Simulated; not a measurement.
# Ni4Sb4Sn, PBE: a self-consistent calculation at fixed positions

Program: an electronic-structure code (development build), plane waves with its own PAW datasets. The cell is a crystal's, with a point defect. It was generated, and needn't be a real material.

## Input

Lengths are in Å, energies in eV and positions fractional. Keys for the starting density, mixing and convergence are left out.

```yaml
crystal:
  lattice:
    - [6.225034, 3.592359, -0.00042]
    - [-2.075412, 3.593053, 0.000361]
    - [-0.00051, 0.00025, 5.409208]
  atoms:
    - { symbol: Ni, position: [0.0005, 0.006238, 0.995245] }
    - { symbol: Ni, position: [0.498289, 0.493287, 0.006416] }
    - { symbol: Ni, position: [0.998218, 0.003235, 0.497332] }
    - { symbol: Ni, position: [0.499194, 0.498995, 0.498845] }
    - { symbol: Sb, position: [0.166736, 0.488763, 0.256909] }
    - { symbol: Sb, position: [0.675377, 0.996165, 0.250364] }
    - { symbol: Sb, position: [0.330091, 0.999658, 0.748807] }
    - { symbol: Sb, position: [0.831963, 0.492748, 0.752403] }
    - { symbol: Sn, position: [0.298643, 0.969499, 0.320632] }
kpoints:
  mp_grid: { grid: [3, 4, 4], shift: [0.0, 0.5, 0.0] }
magnetization:
  spin_polarized: false
scf:
  occupations: { method: cold, width: 0.0142 }
  lower_state_search: "off"
hamiltonian:
  pseudopotentials: { kind: paw }
  xc: pbe
basis:
  ecutwfc: 420
```

## Result

- Free energy: -55313.5385 eV per cell, -6145.9487 eV per atom (its zero depends on the PAW datasets)
- Energy extrapolated to zero smearing: -55313.5385 eV per cell
- Valence electrons: 146
- k-points at the start of the run: 24
- Spin: not polarised

Electrons near each atom are the smooth valence density's integral over a sphere (radii in Å: Ni 1.38, Sb 1.40, Sn 1.40). The spheres may overlap, only waves up to 11 Å⁻¹ are summed, and the values aren't ionic charges.

| Atom | Electrons |
|---|---|
| Ni 1 | 17.65 |
| Ni 2 | 17.60 |
| Ni 3 | 17.85 |
| Ni 4 | 17.74 |
| Sb 5 | 13.74 |
| Sb 6 | 13.15 |
| Sb 7 | 13.42 |
| Sb 8 | 13.05 |
| Sn 9 | 13.35 |

Long-wave Fourier components of the smooth valence density, as its integral over the cell times exp(-iG·r), in electrons:

| h k l | d, Å | Re | Im |
|---|---|---|---|
| 1 0 0 | 7.187 | -2.96 | -11.7 |
| 0 0 1 | 5.409 | -5.41 | -10.9 |
| 1 0 -1 | 4.322 | 9.82 | 1.24 |
| 1 0 1 | 4.322 | -7.34 | 7.93 |
| 0 1 0 | 4.149 | 10.0 | -0.71 |
| 1 -1 0 | 3.594 | 35.3 | -6.87 |
| 2 0 0 | 3.594 | 29.5 | 6.34 |
| 1 1 0 | 3.593 | 37.9 | -9.69 |
| 0 1 1 | 3.293 | -2.07 | -8.36 |
| 0 1 -1 | 3.292 | -5.01 | 5.38 |
| 1 -1 -1 | 2.994 | -22.9 | 0.61 |
| 2 0 -1 | 2.993 | 28.6 | -7.76 |
| 1 -1 1 | 2.993 | 26.4 | 4.04 |
| 2 0 1 | 2.993 | -22.6 | 4.09 |

This state isn't known to be the ground state.
